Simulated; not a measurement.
# Sb2Ni2Sm, PBE: a self-consistent calculation at fixed positions

Program: an electronic-structure code (development build), plane waves with its own PAW datasets. The cell is strained, with displaced atoms. It was generated, and needn't be a real material.

## Input

Lengths are in Å, energies in eV and positions fractional. Keys for the starting density, mixing and convergence are left out.

```yaml
crystal:
  lattice:
    - [0.093244, 4.344805, -0.060218]
    - [4.182052, 0.093244, 0.080074]
    - [2.04549, 2.288329, -5.030454]
  atoms:
    - { symbol: Sb, position: [0.425571, 0.410225, 0.246688] }
    - { symbol: Sb, position: [0.662494, 0.645025, 0.727579] }
    - { symbol: Ni, position: [0.812805, 0.200773, 0.485265] }
    - { symbol: Ni, position: [0.222934, 0.7454, 0.521024] }
    - { symbol: Sm, position: [0.005818, 0.008955, 0.027197] }
kpoints:
  mp_grid: { grid: [5, 5, 4], shift: [0.5, 0.5, 0.0] }
magnetization:
  spin_polarized: false
scf:
  occupations: { method: fermi_dirac }
  lower_state_search: "off"
hamiltonian:
  pseudopotentials: { kind: paw }
  xc: pbe
basis:
  ecutwfc: 420
```

## Result

- Free energy: -32890.0116 eV per cell, -6578.0023 eV per atom (its zero depends on the PAW datasets)
- Energy extrapolated to zero smearing: -32889.5995 eV per cell
- Valence electrons: 82
- k-points at the start of the run: 51
- Spin: not polarised

Electrons near each atom are the smooth valence density's integral over a sphere (radii in Å: Sb 1.40, Ni 1.38, Sm 1.40). The spheres may overlap, only waves up to 11 Å⁻¹ are summed, and the values aren't ionic charges.

| Atom | Electrons |
|---|---|
| Sb 1 | 13.52 |
| Sb 2 | 13.66 |
| Ni 3 | 18.08 |
| Ni 4 | 18.10 |
| Sm 5 | 13.74 |

Long-wave Fourier components of the smooth valence density, as its integral over the cell times exp(-iG·r), in electrons:

| h k l | d, Å | Re | Im |
|---|---|---|---|
| 0 0 1 | 5.036 | -21.4 | -1.61 |
| 1 0 1 | 4.029 | -7.89 | 1.11 |
| 1 0 0 | 3.945 | 4.07 | 2.99 |
| 0 1 0 | 3.912 | -0.65 | 2.84 |
| 0 1 1 | 3.807 | -10.3 | -2.31 |
| 1 1 1 | 3.079 | -2.38 | -9.89 |
| 1 -1 0 | 2.945 | 2.09 | 5.26 |
| 1 0 2 | 2.693 | 21.7 | -4.59 |
| 0 1 -1 | 2.667 | 18.0 | -2.13 |
| 1 1 0 | 2.636 | 34.0 | 0.20 |
| 1 0 -1 | 2.619 | 8.25 | -2.05 |
| 1 1 2 | 2.618 | 28.9 | -1.71 |
| 1 -1 1 | 2.595 | 29.4 | -8.26 |
| 0 1 2 | 2.569 | 28.2 | -1.81 |

This state isn't known to be the ground state.
